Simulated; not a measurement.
# O8V4, a composed functional: a self-consistent calculation at fixed positions

Program: an electronic-structure code (development build), plane waves with its own PAW datasets. The cell is strained, with displaced atoms. It was generated, and needn't be a real material.

## Input

Lengths are in Å, energies in eV and positions fractional. Keys for the starting density, mixing and convergence are left out.

```yaml
crystal:
  lattice:
    - [4.80911032, 3.23285794, 0.02869636]
    - [4.62109025, -2.93652161, 0.06639729]
    - [-0.02280965, 0.03042167, -4.53525736]
  atoms:
    - { symbol: O, position: [0.12013477, 0.11740921, 0.22570476] }
    - { symbol: O, position: [0.88098572, 0.87658204, 0.7861728] }
    - { symbol: V, position: [0.25908816, 0.74173358, 0.01085714] }
    - { symbol: V, position: [0.7362944, 0.25948531, 0.00552151] }
    - { symbol: V, position: [0.24241509, 0.23932444, 0.48799821] }
    - { symbol: V, position: [0.75641231, 0.75940475, 0.51230949] }
    - { symbol: O, position: [0.37429377, 0.89421275, 0.69515506] }
    - { symbol: O, position: [0.10498544, 0.61848627, 0.30746151] }
    - { symbol: O, position: [0.62208099, 0.09798279, 0.31190969] }
    - { symbol: O, position: [0.90063961, 0.37329667, 0.69363433] }
    - { symbol: O, position: [0.61063952, 0.61686308, 0.19959563] }
    - { symbol: O, position: [0.39041047, 0.39269905, 0.79386687] }
kpoints:
  mp_grid: { grid: [4, 4, 4], shift: [0.0, 0.0, 0.0] }
magnetization:
  spin_polarized: false
scf:
  occupations: { method: tetrahedron }
  lower_state_search: "off"
hamiltonian:
  pseudopotentials: { kind: paw }
  xc: { exchange: { slater: 0.6, rpbe: 0.4 }, correlation: pbe }
basis:
  ecutwfc: 420
```

## Result

- Free energy: -15927.5801 eV per cell, -1327.2983 eV per atom (its zero depends on the PAW datasets)
- Valence electrons: 100
- k-points at the start of the run: 36
- Spin: not polarised

Electrons near each atom are the smooth valence density's integral over a sphere (radii in Å: O 0.95, V 1.40). The spheres may overlap, only waves up to 11 Å⁻¹ are summed, and the values aren't ionic charges.

| Atom | Electrons |
|---|---|
| O 1 | 5.73 |
| O 2 | 5.69 |
| V 3 | 12.69 |
| V 4 | 12.56 |
| V 5 | 13.43 |
| V 6 | 13.32 |
| O 7 | 5.60 |
| O 8 | 5.61 |
| O 9 | 5.62 |
| O 10 | 5.59 |
| O 11 | 5.62 |
| O 12 | 5.61 |

Long-wave Fourier components of the smooth valence density, as its integral over the cell times exp(-iG·r), in electrons:

| h k l | d, Å | Re | Im |
|---|---|---|---|
| 1 0 0 | 5.308 | -0.10 | -0.27 |
| 0 1 0 | 5.014 | 0.63 | 0.42 |
| 1 1 0 | 4.708 | -0.66 | -0.06 |
| 0 0 1 | 4.535 | -2.40 | -0.91 |
| 1 0 1 | 3.453 | -4.49 | 0.41 |
| 1 0 -1 | 3.443 | -1.89 | 0.21 |
| 0 1 -1 | 3.396 | -2.70 | 0.78 |
| 0 1 1 | 3.331 | -3.92 | 0.26 |
| 1 1 -1 | 3.292 | 36.6 | 0.65 |
| 1 1 1 | 3.241 | 34.7 | -0.11 |
| 1 -1 0 | 3.080 | 0.28 | 0.24 |
| 2 1 0 | 2.869 | -6.13 | -0.56 |
| 1 2 0 | 2.729 | -5.29 | -0.41 |
| 2 0 0 | 2.654 | -25.1 | -0.65 |

This state isn't known to be the ground state.
